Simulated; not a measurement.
# AgSe2, revPBE: a self-consistent calculation at fixed positions

Program: an electronic-structure code (development build), plane waves with its own PAW datasets. The system is an isolated atom, molecule or cluster in a periodic box.

## Input

Lengths are in Å, energies in eV and positions fractional. Keys for the starting density, mixing and convergence are left out.

```yaml
crystal:
  lattice:
    - [13.659979, 0.0, 0.0]
    - [0.0, 13.20986, 0.0]
    - [0.0, 0.0, 12.250728]
  atoms:
    - { symbol: Ag, position: [0.428426815, 0.593154011, 0.438698704] }
    - { symbol: Se, position: [0.39343973, 0.406845989, 0.553591601] }
    - { symbol: Se, position: [0.60656027, 0.589624317, 0.561301296] }
kpoints:
  mp_grid: { grid: [1, 1, 1], shift: [0.0, 0.0, 0.0] }
magnetization:
  spin_polarized: false
scf:
  occupations: { method: fermi_dirac }
  lower_state_search: "off"
hamiltonian:
  pseudopotentials: { kind: paw }
  xc: revpbe
total_charge: 1
basis:
  ecutwfc: 420
```

## Result

- Free energy: -18532.1701 eV per cell, -6177.3900 eV per atom (its zero depends on the PAW datasets)
- Energy extrapolated to zero smearing: -18531.9644 eV per cell
- Valence electrons: 50
- k-points at the start of the run: 1
- Spin: not polarised

Electrons near each atom are the smooth valence density's integral over a sphere (radii in Å: Ag 1.40, Se 1.40). The spheres may overlap, only waves up to 11 Å⁻¹ are summed, and the values aren't ionic charges.

| Atom | Electrons |
|---|---|
| Ag 1 | 17.66 |
| Se 2 | 14.38 |
| Se 3 | 14.39 |

Long-wave Fourier components of the smooth valence density, as its integral over the cell times exp(-iG·r), in electrons:

| h k l | d, Å | Re | Im |
|---|---|---|---|
| 1 0 0 | 13.660 | -40.6 | -7.84 |
| 0 1 0 | 13.210 | -41.0 | 9.68 |
| 0 0 1 | 12.251 | -45.4 | 4.08 |
| 1 1 0 | 9.496 | 27.4 | -2.27 |
| 1 -1 0 | 9.496 | 39.1 | 14.9 |
| 1 0 1 | 9.120 | 33.6 | 4.89 |
| 1 0 -1 | 9.120 | 40.1 | 9.64 |
| 0 1 1 | 8.982 | 40.6 | -12.0 |
| 0 1 -1 | 8.982 | 33.9 | -5.25 |
| 1 1 1 | 7.505 | -25.1 | -1.15 |
| 1 1 -1 | 7.505 | -24.6 | 4.80 |
| 1 -1 1 | 7.505 | -29.9 | -6.63 |
| 1 -1 -1 | 7.505 | -41.2 | -20.5 |
| 2 0 0 | 6.830 | 17.5 | 13.3 |

This state isn't known to be the ground state.
